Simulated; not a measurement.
# Mo, PBE: a self-consistent calculation at fixed positions

Program: an electronic-structure code (development build), plane waves with its own PAW datasets. The cell matches entry 9008543 of the Crystallography Open Database, at 0.984 times its volume per atom.

## Input

Lengths are in Å, energies in eV and positions fractional. Keys for the starting density, mixing and convergence are left out.

```yaml
crystal:
  lattice:
    - [-1.565323, 1.565323, 1.565323]
    - [1.565323, -1.565323, 1.565323]
    - [1.565323, 1.565323, -1.565323]
  atoms:
    - { symbol: Mo, position: [0.0, 0.0, 0.0] }
kpoints:
  mp_grid: { grid: [8, 8, 8], shift: [0.5, 0.5, 0.5] }
magnetization:
  spin_polarized: false
scf:
  occupations: { method: fermi_dirac }
  lower_state_search: "off"
hamiltonian:
  pseudopotentials: { kind: paw }
  xc: pbe
basis:
  ecutwfc: 420
```

## Result

- Free energy: -4956.0192 eV per cell, -4956.0192 eV per atom (its zero depends on the PAW datasets)
- Energy extrapolated to zero smearing: -4956.0047 eV per cell
- Valence electrons: 14
- k-points at the start of the run: 26
- Spin: not polarised

Electrons near each atom are the smooth valence density's integral over a sphere (radii in Å: Mo 1.40). The spheres may overlap, only waves up to 11 Å⁻¹ are summed, and the values aren't ionic charges.

| Atom | Electrons |
|---|---|
| Mo 1 | 12.91 |

Long-wave Fourier components of the smooth valence density, as its integral over the cell times exp(-iG·r), in electrons:

| h k l | d, Å | Re | Im |
|---|---|---|---|
| 0 0 1 | 2.214 | 5.14 | 0.00 |
| 0 1 0 | 2.214 | 5.14 | 0.00 |
| 0 1 -1 | 2.214 | 5.14 | 0.00 |
| 1 0 0 | 2.214 | 5.14 | 0.00 |
| 1 0 -1 | 2.214 | 5.14 | 0.00 |
| 1 -1 0 | 2.214 | 5.14 | 0.00 |
| 1 1 -1 | 1.565 | 2.45 | 0.00 |
| 1 -1 1 | 1.565 | 2.45 | 0.00 |
| 1 -1 -1 | 1.565 | 2.45 | 0.00 |
| 0 2 -1 | 1.278 | 1.25 | 0.00 |
| 1 1 0 | 1.278 | 1.25 | 0.00 |
| 1 1 -2 | 1.278 | 1.25 | 0.00 |
| 2 0 -1 | 1.278 | 1.25 | 0.00 |
| 0 1 1 | 1.278 | 1.25 | 0.00 |

This state isn't known to be the ground state.
